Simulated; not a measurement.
# Sb, a composed functional: a self-consistent calculation at fixed positions

Program: an electronic-structure code (development build), plane waves with its own PAW datasets. The system is an isolated atom, molecule or cluster in a periodic box.

## Input

Lengths are in Å, energies in eV and positions fractional. Keys for the starting density, mixing and convergence are left out.

```yaml
crystal:
  lattice:
    - [11.500345, 0.0, 0.0]
    - [0.0, 11.483103, 0.0]
    - [0.0, 0.0, 11.017036]
  atoms:
    - { symbol: Sb, position: [0.70113, 0.555293, 0.695054] }
kpoints:
  mp_grid: { grid: [1, 1, 1], shift: [0.0, 0.0, 0.0] }
magnetization:
  spin_polarized: false
scf:
  occupations: { method: fermi_dirac, width: 0.1176 }
  lower_state_search: "off"
hamiltonian:
  pseudopotentials: { kind: paw }
  xc: { exchange: { b88: 0.57, rpw86: 0.43 }, correlation: pbesol }
basis:
  ecutwfc: 420
```

## Result

- Free energy: -6524.3121 eV per cell, -6524.3121 eV per atom (its zero depends on the PAW datasets)
- Energy extrapolated to zero smearing: -6524.0676 eV per cell
- Valence electrons: 15
- k-points at the start of the run: 1
- Spin: not polarised

Electrons near each atom are the smooth valence density's integral over a sphere (radii in Å: Sb 1.40). The spheres may overlap, only waves up to 11 Å⁻¹ are summed, and the values aren't ionic charges.

| Atom | Electrons |
|---|---|
| Sb 1 | 12.80 |

Long-wave Fourier components of the smooth valence density, as its integral over the cell times exp(-iG·r), in electrons:

| h k l | d, Å | Re | Im |
|---|---|---|---|
| 1 0 0 | 11.500 | -4.32 | 13.6 |
| 0 1 0 | 11.483 | -13.4 | 4.87 |
| 0 0 1 | 11.017 | -4.82 | 13.4 |
| 1 1 0 | 8.126 | -0.55 | -13.7 |
| 1 -1 0 | 8.126 | 8.32 | -10.8 |
| 1 0 1 | 7.956 | -10.8 | -8.26 |
| 1 0 -1 | 7.956 | 13.6 | -0.52 |
| 0 1 1 | 7.950 | -0.03 | -13.6 |
| 0 1 -1 | 7.950 | 8.70 | 10.5 |
| 1 1 1 | 6.540 | 12.4 | 3.91 |
| 1 1 -1 | 6.540 | -12.1 | 4.91 |
| 1 -1 1 | 6.540 | 7.05 | 11.0 |
| 1 -1 -1 | 6.540 | -12.4 | -3.97 |
| 2 0 0 | 5.750 | -10.3 | -7.24 |

This state isn't known to be the ground state.
